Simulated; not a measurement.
# S2Fe2Ho2, PBE with spin-orbit coupling: a self-consistent calculation at fixed positions

Program: an electronic-structure code (development build), plane waves with its own PAW datasets. The cell is a known structure type with other elements put in, at an estimated volume. It was generated, and needn't be a real material.

## Input

Lengths are in Å, energies in eV and positions fractional. Keys for the starting density, mixing and convergence are left out.

```yaml
crystal:
  lattice:
    - [3.767892, 0.0, 0.0]
    - [0.0, 3.767892, 0.0]
    - [0.0, 0.0, 6.762665]
  atoms:
    - { symbol: S, position: [0.25, 0.25, 0.6461] }
    - { symbol: S, position: [0.75, 0.75, 0.3539] }
    - { symbol: Fe, position: [0.75, 0.25, 0.0], spin: 4, spin_axis: [0.0, 0.0, 1.0] }
    - { symbol: Fe, position: [0.25, 0.75, 0.0], spin: 4, spin_axis: [0.0, 0.0, 1.0] }
    - { symbol: Ho, position: [0.25, 0.25, 0.22887], spin: 4, spin_axis: [0.0, 0.0, 1.0] }
    - { symbol: Ho, position: [0.75, 0.75, 0.77113], spin: 4, spin_axis: [0.0, 0.0, 1.0] }
kpoints:
  mp_grid: { grid: [5, 5, 3], shift: [0.0, 0.0, 0.5] }
magnetization:
  noncollinear: true
  spin_orbit: true
scf:
  occupations: { method: fermi_dirac, width: 0.0176 }
hamiltonian:
  pseudopotentials: { kind: paw_fr }
  xc: pbe
basis:
  ecutwfc: 420
```

## Result

- Free energy: -33430.2238 eV per cell, -5571.7040 eV per atom (its zero depends on the PAW datasets)
- Energy extrapolated to zero smearing: -33430.2211 eV per cell
- Valence electrons: 86
- k-points at the start of the run: 75 (the crystal's symmetry wasn't imposed)
- Spin: spinor wavefunctions
- Total spin moment of the cell: about (0.0, 0.0, 10.1) μB

Electrons near each atom are the smooth valence density's integral over a sphere (radii in Å: S 1.32, Fe 1.40, Ho 1.40). The spheres may overlap, only waves up to 11 Å⁻¹ are summed, and the values aren't ionic charges. The spin moments are the program's own, under a smooth weight round each atom that overlaps its neighbours', so an atom can show some of a neighbour's spin and they needn't add up to the total.

| Atom | Electrons | Spin moment (x, y, z), μB |
|---|---|---|
| S 1 | 5.35 | 0.00, 0.00, 0.05 |
| S 2 | 5.35 | 0.00, 0.00, 0.05 |
| Fe 3 | 16.13 | 0.00, 0.00, 1.43 |
| Fe 4 | 16.13 | 0.00, 0.00, 1.43 |
| Ho 5 | 19.41 | 0.00, 0.00, 3.44 |
| Ho 6 | 19.41 | 0.00, 0.00, 3.44 |

Long-wave Fourier components of the smooth valence density, as its integral over the cell times exp(-iG·r), in electrons:

| h k l | d, Å | Re | Im |
|---|---|---|---|
| 0 0 1 | 6.763 | 28.5 | 0.00 |
| 0 0 2 | 3.381 | -5.28 | 0.00 |
| 0 1 1 | 3.292 | -23.6 | 0.00 |
| 0 1 -1 | 3.292 | 23.6 | 0.00 |
| 1 0 1 | 3.292 | -23.6 | 0.00 |
| 1 0 -1 | 3.292 | 23.6 | 0.00 |
| 1 1 0 | 2.664 | -7.54 | 0.00 |
| 1 -1 0 | 2.664 | 7.56 | 0.00 |
| 0 1 2 | 2.517 | -9.83 | 0.00 |
| 0 1 -2 | 2.517 | 9.83 | 0.00 |
| 1 0 2 | 2.517 | -9.83 | 0.00 |
| 1 0 -2 | 2.517 | 9.83 | 0.00 |
| 1 1 1 | 2.479 | 19.2 | 0.00 |
| 1 1 -1 | 2.479 | 19.2 | 0.00 |

This state isn't known to be the ground state. An open f shell has many self-consistent states, and a run often ends in a higher one.
